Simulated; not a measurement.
# Cl2Si2N2H10, a composed functional: a self-consistent calculation at fixed positions

Program: an electronic-structure code (development build), plane waves with its own PAW datasets. The cell is a known structure type with other elements put in, at an estimated volume. It was generated, and needn't be a real material.

## Input

Lengths are in Å, energies in eV and positions fractional. Keys for the starting density, mixing and convergence are left out.

```yaml
crystal:
  lattice:
    - [3.51515, 3.106183, 0.0]
    - [3.51515, -3.106183, 0.0]
    - [0.0, 0.0, -8.696369]
  atoms:
    - { symbol: Cl, position: [0.65433, 0.34567, 0.15496] }
    - { symbol: Cl, position: [0.34567, 0.65433, 0.65496] }
    - { symbol: Si, position: [0.8555, 0.1445, 0.9748] }
    - { symbol: Si, position: [0.1445, 0.8555, 0.4748] }
    - { symbol: "N", position: [0.1028, 0.8972, 0.0465] }
    - { symbol: "N", position: [0.8972, 0.1028, 0.5465] }
    - { symbol: H, position: [0.97, 0.316, 0.908] }
    - { symbol: H, position: [0.03, 0.684, 0.408] }
    - { symbol: H, position: [0.684, 0.03, 0.908] }
    - { symbol: H, position: [0.316, 0.97, 0.408] }
    - { symbol: H, position: [0.212899, 0.787101, 0.951919] }
    - { symbol: H, position: [0.787101, 0.212899, 0.451919] }
    - { symbol: H, position: [0.011496, 0.7436, 0.116048] }
    - { symbol: H, position: [0.988504, 0.2564, 0.616048] }
    - { symbol: H, position: [0.2564, 0.988504, 0.116048] }
    - { symbol: H, position: [0.7436, 0.011496, 0.616048] }
kpoints:
  mp_grid: { grid: [4, 4, 2], shift: [0.5, 0.5, 0.0] }
magnetization:
  spin_polarized: false
scf:
  occupations: { method: fermi_dirac }
  lower_state_search: "off"
hamiltonian:
  pseudopotentials: { kind: paw }
  xc: { exchange: { rpbe: 0.64, rpw86: 0.36 }, correlation: pbe }
basis:
  ecutwfc: 420
```

## Result

- Free energy: -4386.9280 eV per cell, -274.1830 eV per atom (its zero depends on the PAW datasets)
- Energy extrapolated to zero smearing: -4386.8456 eV per cell
- Valence electrons: 42
- k-points at the start of the run: 12
- Spin: not polarised

Electrons near each atom are the smooth valence density's integral over a sphere (radii in Å: Cl 1.28, Si 1.40, N 1.02, H 0.66). The spheres may overlap, only waves up to 11 Å⁻¹ are summed, and the values aren't ionic charges.

| Atom | Electrons |
|---|---|
| Cl 1 | 6.36 |
| Cl 2 | 6.36 |
| Si 3 | 5.57 |
| Si 4 | 5.57 |
| N 5 | 5.58 |
| N 6 | 5.58 |
| H 7 | 0.95 |
| H 8 | 0.95 |
| H 9 | 0.95 |
| H 10 | 0.95 |
| H 11 | 0.85 |
| H 12 | 0.85 |
| H 13 | 0.85 |
| H 14 | 0.85 |
| H 15 | 0.85 |
| H 16 | 0.85 |

Long-wave Fourier components of the smooth valence density, as its integral over the cell times exp(-iG·r), in electrons:

| h k l | d, Å | Re | Im |
|---|---|---|---|
| 1 0 0 | 4.655 | 6.35 | 0.00 |
| 0 1 0 | 4.655 | 6.35 | 0.00 |
| 0 0 2 | 4.348 | 10.1 | -11.4 |
| 1 0 1 | 4.104 | 3.05 | 2.10 |
| 1 0 -1 | 4.104 | -3.05 | 2.10 |
| 0 1 1 | 4.104 | -3.05 | -2.10 |
| 0 1 -1 | 4.104 | 3.05 | -2.10 |
| 1 1 0 | 3.515 | 19.5 | 0.00 |
| 1 0 2 | 3.178 | 8.38 | 1.26 |
| 1 0 -2 | 3.178 | 8.38 | -1.26 |
| 0 1 2 | 3.178 | 8.38 | 1.26 |
| 0 1 -2 | 3.178 | 8.38 | -1.26 |
| 1 -1 0 | 3.106 | -4.38 | 0.00 |
| 1 -1 1 | 2.925 | -10.0 | -7.79 |

This state isn't known to be the ground state.
